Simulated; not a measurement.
# Rb2B2H8, r2SCAN: a self-consistent calculation at fixed positions

Program: an electronic-structure code (development build), plane waves with its own PAW datasets. The cell is strained, with displaced atoms. It was generated, and needn't be a real material.

## Input

Lengths are in Å, energies in eV and positions fractional. Keys for the starting density, mixing and convergence are left out.

```yaml
crystal:
  lattice:
    - [0.071868, 4.798447, 0.100852]
    - [4.89168, 0.071868, 0.007503]
    - [2.475916, 2.35642, -3.845272]
  atoms:
    - { symbol: Rb, position: [0.237511, 0.228662, 0.532988] }
    - { symbol: Rb, position: [0.767345, 0.769819, 0.459159] }
    - { symbol: B, position: [0.50028, 0.003294, 0.994859] }
    - { symbol: B, position: [0.994608, 0.497633, 0.996367] }
    - { symbol: H, position: [0.454044, 0.207329, 0.842667] }
    - { symbol: H, position: [0.79562, 0.294946, 0.156446] }
    - { symbol: H, position: [0.700775, 0.947323, 0.843229] }
    - { symbol: H, position: [0.058696, 0.544476, 0.148066] }
    - { symbol: H, position: [0.548514, 0.049236, 0.155142] }
    - { symbol: H, position: [0.202653, 0.453429, 0.843509] }
    - { symbol: H, position: [0.287822, 0.79979, 0.156404] }
    - { symbol: H, position: [0.955334, 0.702991, 0.842856] }
kpoints:
  mp_grid: { grid: [4, 4, 5], shift: [0.5, 0.0, 0.0] }
magnetization:
  spin_polarized: false
scf:
  occupations: { method: fermi_dirac }
  lower_state_search: "off"
hamiltonian:
  pseudopotentials: { kind: paw }
  xc: r2scan
basis:
  ecutwfc: 500
```

## Result

- Free energy: -6995.3177 eV per cell, -582.9431 eV per atom (its zero depends on the PAW datasets)
- Energy extrapolated to zero smearing: -6995.3177 eV per cell
- Valence electrons: 32
- k-points at the start of the run: 40
- Spin: not polarised

Electrons near each atom are the smooth valence density's integral over a sphere (radii in Å: Rb 1.40, B 1.15, H 0.66). The spheres may overlap, only waves up to 11 Å⁻¹ are summed, and the values aren't ionic charges.

| Atom | Electrons |
|---|---|
| Rb 1 | 7.61 |
| Rb 2 | 7.62 |
| B 3 | 4.46 |
| B 4 | 4.52 |
| H 5 | 0.99 |
| H 6 | 0.94 |
| H 7 | 0.94 |
| H 8 | 0.94 |
| H 9 | 0.95 |
| H 10 | 0.95 |
| H 11 | 0.91 |
| H 12 | 1.00 |

Long-wave Fourier components of the smooth valence density, as its integral over the cell times exp(-iG·r), in electrons:

| h k l | d, Å | Re | Im |
|---|---|---|---|
| 1 0 0 | 4.160 | 1.10 | -0.01 |
| 0 1 0 | 4.146 | 1.46 | -0.08 |
| 0 1 1 | 4.138 | 1.08 | -0.08 |
| 1 0 1 | 4.010 | 1.55 | 0.01 |
| 0 0 1 | 3.897 | -2.74 | -0.10 |
| 1 1 1 | 3.475 | 2.96 | -0.02 |
| 1 -1 0 | 3.374 | 2.78 | -0.26 |
| 1 1 0 | 2.635 | -10.7 | 2.37 |
| 1 -1 -1 | 2.586 | -10.5 | -1.87 |
| 1 1 2 | 2.554 | -10.1 | -2.63 |
| 1 -1 1 | 2.517 | -9.89 | 2.00 |
| 0 2 1 | 2.445 | 8.35 | 0.23 |
| 2 0 1 | 2.397 | 7.93 | 0.09 |
| 1 0 -1 | 2.325 | -1.68 | 0.08 |

This state isn't known to be the ground state.
